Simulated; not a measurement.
# HfSbRuBiEr, PBE +U: a self-consistent calculation at fixed positions

Program: an electronic-structure code (development build), plane waves with its own PAW datasets. The cell is a stack of two films. It was generated, and needn't be a real material.

## Input

Lengths are in Å, energies in eV and positions fractional. Keys for the starting density, mixing and convergence are left out.

```yaml
crystal:
  lattice:
    - [4.420695, -0.000793, -0.019197]
    - [2.209661, 3.889674, -0.031105]
    - [-0.033916, -0.043873, 7.783539]
  atoms:
    - { symbol: Hf, position: [0.799036, 0.765722, 0.216285] }
    - { symbol: Sb, position: [0.454038, 0.410752, 0.112607] }
    - { symbol: Ru, position: [0.20042, 0.999739, 0.339313] }
    - { symbol: Bi, position: [0.31988, 0.053759, 0.618152] }
    - { symbol: Er, position: [0.905288, 0.758152, 0.841456] }
kpoints:
  mp_grid: { grid: [5, 5, 3], shift: [0.5, 0.0, 0.5] }
magnetization:
  spin_polarized: false
scf:
  occupations: { method: fermi_dirac }
hamiltonian:
  pseudopotentials: { kind: paw }
  xc: pbe
  hubbard:
    projectors: all-electron-ortho-atomic
    sites: [{ species: Er, l: f, u_eff: 6.63 }]
basis:
  ecutwfc: 420
```

## Result

- Free energy: -52563.0060 eV per cell, -10512.6012 eV per atom (its zero depends on the PAW datasets)
- Energy extrapolated to zero smearing: -52562.9328 eV per cell
- Valence electrons: 94
- k-points at the start of the run: 38
- Spin: not polarised

Electrons near each atom are the smooth valence density's integral over a sphere (radii in Å: Hf 1.40, Sb 1.40, Ru 1.40, Bi 1.40, Er 1.40). The spheres may overlap, only waves up to 11 Å⁻¹ are summed, and the values aren't ionic charges.

| Atom | Electrons |
|---|---|
| Hf 1 | 24.33 |
| Sb 2 | 13.44 |
| Ru 3 | 15.50 |
| Bi 4 | 13.22 |
| Er 5 | 20.16 |

Eigenvalues of the Hubbard occupation matrices (for one spin):

- Er 5 4f: 0.00 0.98 0.99 0.99 0.99 0.99 1.00

Long-wave Fourier components of the smooth valence density, as its integral over the cell times exp(-iG·r), in electrons:

| h k l | d, Å | Re | Im |
|---|---|---|---|
| 0 0 1 | 7.783 | 8.72 | -18.9 |
| 0 0 2 | 3.892 | -27.7 | -2.85 |
| 0 1 0 | 3.890 | 15.0 | 27.8 |
| 1 0 0 | 3.844 | 8.98 | 5.26 |
| 1 1 0 | 3.843 | -23.3 | 12.0 |
| 0 1 -1 | 3.495 | -21.6 | 9.93 |
| 0 1 1 | 3.464 | -13.9 | 11.7 |
| 1 1 -1 | 3.464 | 3.33 | 26.3 |
| 1 0 -1 | 3.450 | -2.87 | 11.9 |
| 1 0 1 | 3.444 | 7.31 | 24.2 |
| 1 1 1 | 3.428 | -3.96 | 23.5 |
| 0 1 -2 | 2.767 | 6.36 | -29.7 |
| 1 1 -2 | 2.752 | 15.3 | -8.25 |
| 1 0 -2 | 2.738 | -10.1 | -36.1 |

This state isn't known to be the ground state.
